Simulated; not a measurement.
# CaTiN2, a composed functional: a self-consistent calculation at fixed positions

Program: an electronic-structure code (development build), plane waves with its own PAW datasets. The cell is a known structure type with other elements put in, at an estimated volume. It was generated, and needn't be a real material.

## Input

Lengths are in Å, energies in eV and positions fractional. Keys for the starting density, mixing and convergence are left out.

```yaml
crystal:
  lattice:
    - [3.944316, 0.0, 0.0]
    - [0.0, 3.944316, 0.0]
    - [0.0, 0.0, 3.400476]
  atoms:
    - { symbol: Ca, position: [0.5, 0.5, 0.5] }
    - { symbol: Ti, position: [0.0, 0.0, 0.0], spin: 1.0 }
    - { symbol: "N", position: [0.5, 0.0, 0.0] }
    - { symbol: "N", position: [0.0, 0.5, 0.0] }
kpoints:
  mp_grid: { grid: [5, 5, 5], shift: [0, 0, 0] }
magnetization:
  spin_polarized: true
scf:
  occupations: { method: fermi_dirac }
hamiltonian:
  pseudopotentials: { kind: paw }
  xc:
    exchange: hjs_pbesol
    correlation: pbesol
    exx: { coeff: 0.188, omega: 0.174 }
basis:
  ecutwfc: 420
```

## Result

- Free energy: -5041.4594 eV per cell, -1260.3648 eV per atom (its zero depends on the PAW datasets)
- Energy extrapolated to zero smearing: -5041.4396 eV per cell
- Valence electrons: 32
- k-points at the start of the run: 18
- Spin: collinear
- Total spin moment of the cell: about -0.1 μB

Electrons near each atom are the smooth valence density's integral over a sphere (radii in Å: Ca 1.40, Ti 1.40, N 1.02). The spheres may overlap, only waves up to 11 Å⁻¹ are summed, and the values aren't ionic charges. The spin moments are the program's own, from other spheres that don't overlap.

| Atom | Electrons | Spin moment, μB |
|---|---|---|
| Ca 1 | 8.56 | 0.00 |
| Ti 2 | 11.65 | -0.04 |
| N 3 | 4.86 | 0.01 |
| N 4 | 4.86 | 0.01 |

Long-wave Fourier components of the smooth valence density, as its integral over the cell times exp(-iG·r), in electrons:

| h k l | d, Å | Re | Im |
|---|---|---|---|
| 0 1 0 | 3.944 | 1.67 | 0.00 |
| 1 0 0 | 3.944 | 1.67 | 0.00 |
| 0 0 1 | 3.401 | 9.42 | 0.00 |
| 1 1 0 | 2.789 | 5.46 | 0.00 |
| 1 -1 0 | 2.789 | 5.46 | 0.00 |
| 0 1 1 | 2.575 | 11.3 | 0.00 |
| 0 1 -1 | 2.575 | 11.3 | 0.00 |
| 1 0 1 | 2.575 | 11.3 | 0.00 |
| 1 0 -1 | 2.575 | 11.3 | 0.00 |
| 1 1 1 | 2.156 | -3.35 | 0.00 |
| 1 1 -1 | 2.156 | -3.35 | 0.00 |
| 1 -1 1 | 2.156 | -3.35 | 0.00 |
| 1 -1 -1 | 2.156 | -3.35 | 0.00 |
| 0 2 0 | 1.972 | 12.1 | 0.00 |

This state isn't known to be the ground state.
